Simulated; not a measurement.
# O7Mg2P2, r2SCAN: a self-consistent calculation at fixed positions

Program: an electronic-structure code (development build), plane waves with its own PAW datasets. The cell is strained, with displaced atoms. It was generated, and needn't be a real material.

## Input

Lengths are in Å, energies in eV and positions fractional. Keys for the starting density, mixing and convergence are left out.

```yaml
crystal:
  lattice:
    - [3.094183, 4.082716, -0.061844]
    - [3.178643, -4.148917, -0.018088]
    - [1.114343, 0.011926, -4.536833]
  atoms:
    - { symbol: O, position: [0.999628, 0.994241, 0.018716] }
    - { symbol: O, position: [0.407442, 0.091169, 0.261516] }
    - { symbol: O, position: [0.93124, 0.600769, 0.704736] }
    - { symbol: O, position: [0.611032, 0.918224, 0.719012] }
    - { symbol: O, position: [0.060015, 0.384136, 0.294536] }
    - { symbol: Mg, position: [0.318063, 0.690001, 0.500746] }
    - { symbol: Mg, position: [0.708718, 0.305949, 0.489568] }
    - { symbol: P, position: [0.192407, 0.206648, 0.118488] }
    - { symbol: P, position: [0.782166, 0.781055, 0.908508] }
    - { symbol: O, position: [0.410403, 0.406299, 0.769869] }
    - { symbol: O, position: [0.570395, 0.595731, 0.221235] }
kpoints:
  mp_grid: { grid: [4, 4, 4], shift: [0.0, 0.0, 0.0] }
magnetization:
  spin_polarized: false
scf:
  occupations: { method: fermi_dirac }
  lower_state_search: "off"
hamiltonian:
  pseudopotentials: { kind: paw }
  xc: r2scan
basis:
  ecutwfc: 500
```

## Result

- Free energy: -9359.9059 eV per cell, -850.9005 eV per atom (its zero depends on the PAW datasets)
- Energy extrapolated to zero smearing: -9359.9059 eV per cell
- Valence electrons: 72
- k-points at the start of the run: 36
- Spin: not polarised

Electrons near each atom are the smooth valence density's integral over a sphere (radii in Å: O 0.95, Mg 1.40, P 1.39). The spheres may overlap, only waves up to 11 Å⁻¹ are summed, and the values aren't ionic charges.

| Atom | Electrons |
|---|---|
| O 1 | 6.21 |
| O 2 | 5.90 |
| O 3 | 5.83 |
| O 4 | 5.92 |
| O 5 | 5.99 |
| Mg 6 | 9.86 |
| Mg 7 | 9.93 |
| P 8 | 8.86 |
| P 9 | 8.21 |
| O 10 | 5.78 |
| O 11 | 5.88 |

Long-wave Fourier components of the smooth valence density, as its integral over the cell times exp(-iG·r), in electrons:

| h k l | d, Å | Re | Im |
|---|---|---|---|
| 0 1 0 | 4.940 | -7.55 | -0.50 |
| 1 0 0 | 4.833 | -7.07 | 0.77 |
| 0 0 1 | 4.522 | -9.56 | -1.45 |
| 1 -1 0 | 4.115 | -0.33 | 2.10 |
| 0 1 1 | 3.722 | 2.23 | -0.49 |
| 1 0 1 | 3.705 | 1.16 | -0.81 |
| 1 -1 1 | 3.060 | 20.6 | -1.69 |
| 0 1 -1 | 3.049 | 17.2 | 1.12 |
| 1 1 0 | 3.036 | 2.33 | -0.81 |
| 1 -1 -1 | 3.027 | 20.4 | -1.37 |
| 1 0 -1 | 3.007 | 12.8 | -0.47 |
| 1 1 1 | 2.877 | -19.1 | -0.47 |
| 1 -2 0 | 2.522 | 9.38 | -1.94 |
| 2 -1 0 | 2.479 | 5.81 | -2.80 |

This state isn't known to be the ground state.
